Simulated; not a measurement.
# Ag2Se4Al2, a composed functional: a self-consistent calculation at fixed positions

Program: an electronic-structure code (development build), plane waves with its own PAW datasets. The cell is a slab in vacuum. It was generated, and needn't be a real material.

## Input

Lengths are in Å, energies in eV and positions fractional. Keys for the starting density, mixing and convergence are left out.

```yaml
crystal:
  lattice:
    - [5.971285, 0.0, 0.0]
    - [-3.215103, 10.465298, 0.0]
    - [0.0, 0.0, 19.37631245]
  atoms:
    - { symbol: Ag, position: [0.026151, 0.093634, 0.45700528] }
    - { symbol: Ag, position: [0.857643, 0.69599, 0.49613269] }
    - { symbol: Se, position: [0.349763, 0.140851, 0.54333681] }
    - { symbol: Se, position: [0.495591, 0.511492, 0.51108199] }
    - { symbol: Se, position: [0.652508, 0.878502, 0.47902036] }
    - { symbol: Se, position: [0.922267, 0.294828, 0.43867996] }
    - { symbol: Al, position: [0.660807, 0.327604, 0.54199267] }
    - { symbol: Al, position: [0.460796, 0.977402, 0.56132004] }
kpoints:
  mp_grid: { grid: [3, 2, 1], shift: [0.0, 0.0, 0.0] }
magnetization:
  spin_polarized: false
scf:
  occupations: { method: fermi_dirac }
  lower_state_search: "off"
hamiltonian:
  pseudopotentials: { kind: paw }
  xc: { exchange: { rpbe: 0.82, b88: 0.18 }, correlation: pbesol }
efield:
  axis: 3
  dipole_correction: true
basis:
  ecutwfc: 420
```

## Result

- Free energy: -38231.9745 eV per cell, -4778.9968 eV per atom (its zero depends on the PAW datasets)
- Energy extrapolated to zero smearing: -38231.8899 eV per cell
- Valence electrons: 108
- k-points at the start of the run: 4
- Spin: not polarised

Electrons near each atom are the smooth valence density's integral over a sphere (radii in Å: Ag 1.40, Se 1.40, Al 1.40). The spheres may overlap, only waves up to 11 Å⁻¹ are summed, and the values aren't ionic charges.

| Atom | Electrons |
|---|---|
| Ag 1 | 18.03 |
| Ag 2 | 17.93 |
| Se 3 | 15.31 |
| Se 4 | 14.87 |
| Se 5 | 14.94 |
| Se 6 | 14.86 |
| Al 7 | 1.89 |
| Al 8 | 2.18 |

Long-wave Fourier components of the smooth valence density, as its integral over the cell times exp(-iG·r), in electrons:

| h k l | d, Å | Re | Im |
|---|---|---|---|
| 0 0 1 | 19.376 | -104 | -6.41 |
| 0 1 0 | 10.465 | 11.5 | -9.83 |
| 0 0 2 | 9.688 | 91.8 | 11.9 |
| 0 1 1 | 9.208 | -13.5 | 6.28 |
| 0 1 -1 | 9.208 | -7.62 | 9.42 |
| 0 1 2 | 7.109 | 13.1 | 0.94 |
| 0 1 -2 | 7.109 | 2.98 | -5.74 |
| 0 0 3 | 6.459 | -74.8 | -15.8 |
| 1 -1 0 | 5.774 | 31.6 | 3.07 |
| 1 0 0 | 5.708 | 5.93 | 17.8 |
| 1 -1 1 | 5.534 | -20.4 | -2.08 |
| 1 -1 -1 | 5.534 | -42.6 | -3.01 |
| 0 1 3 | 5.496 | -10.1 | -10.6 |
| 0 1 -3 | 5.496 | 1.37 | 0.10 |

This state isn't known to be the ground state.
